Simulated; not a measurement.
# Sc2Cd6, PBE: a self-consistent calculation at fixed positions

Program: an electronic-structure code (development build), plane waves with its own PAW datasets. The cell is strained, with displaced atoms. It was generated, and needn't be a real material.

## Input

Lengths are in Å, energies in eV and positions fractional. Keys for the starting density, mixing and convergence are left out.

```yaml
crystal:
  lattice:
    - [3.334612, 5.738353, 0.015155]
    - [-3.203486, 5.662648, 0.00671]
    - [0.006475, 0.009678, 5.029101]
  atoms:
    - { symbol: Sc, position: [0.367322, 0.330249, 0.255268] }
    - { symbol: Sc, position: [0.688446, 0.653328, 0.727889] }
    - { symbol: Cd, position: [0.834147, 0.836764, 0.246396] }
    - { symbol: Cd, position: [0.171428, 0.667276, 0.752828] }
    - { symbol: Cd, position: [0.347927, 0.802823, 0.261431] }
    - { symbol: Cd, position: [0.159321, 0.144332, 0.748259] }
    - { symbol: Cd, position: [0.825189, 0.324401, 0.244857] }
    - { symbol: Cd, position: [0.657943, 0.164548, 0.77503] }
kpoints:
  mp_grid: { grid: [3, 3, 4], shift: [0.0, 0.0, 0.5] }
magnetization:
  spin_polarized: false
scf:
  occupations: { method: fermi_dirac }
  lower_state_search: "off"
hamiltonian:
  pseudopotentials: { kind: paw }
  xc: pbe
basis:
  ecutwfc: 420
```

## Result

- Free energy: -53799.8519 eV per cell, -6724.9815 eV per atom (its zero depends on the PAW datasets)
- Energy extrapolated to zero smearing: -53799.7921 eV per cell
- Valence electrons: 142
- k-points at the start of the run: 18
- Spin: not polarised

Electrons near each atom are the smooth valence density's integral over a sphere (radii in Å: Sc 1.40, Cd 1.40). The spheres may overlap, only waves up to 11 Å⁻¹ are summed, and the values aren't ionic charges.

| Atom | Electrons |
|---|---|
| Sc 1 | 9.37 |
| Sc 2 | 9.35 |
| Cd 3 | 18.73 |
| Cd 4 | 18.73 |
| Cd 5 | 18.75 |
| Cd 6 | 18.70 |
| Cd 7 | 18.75 |
| Cd 8 | 18.77 |

Long-wave Fourier components of the smooth valence density, as its integral over the cell times exp(-iG·r), in electrons:

| h k l | d, Å | Re | Im |
|---|---|---|---|
| 1 0 0 | 5.728 | 5.42 | 2.62 |
| 1 1 0 | 5.699 | 15.7 | 2.10 |
| 0 1 0 | 5.615 | 8.48 | 1.77 |
| 0 0 1 | 5.029 | 1.00 | -0.24 |
| 1 0 1 | 3.787 | 16.2 | 6.40 |
| 1 1 1 | 3.778 | -8.90 | 1.40 |
| 1 0 -1 | 3.771 | -15.5 | -0.85 |
| 1 1 -1 | 3.764 | 11.7 | 6.59 |
| 0 1 -1 | 3.747 | -11.9 | -6.46 |
| 0 1 1 | 3.746 | 14.5 | -0.58 |
| 2 1 0 | 3.318 | -15.7 | -7.39 |
| 1 -1 0 | 3.268 | -15.0 | -0.29 |
| 1 2 0 | 3.252 | -14.9 | -1.40 |
| 2 0 0 | 2.864 | -41.0 | 1.31 |

This state isn't known to be the ground state.
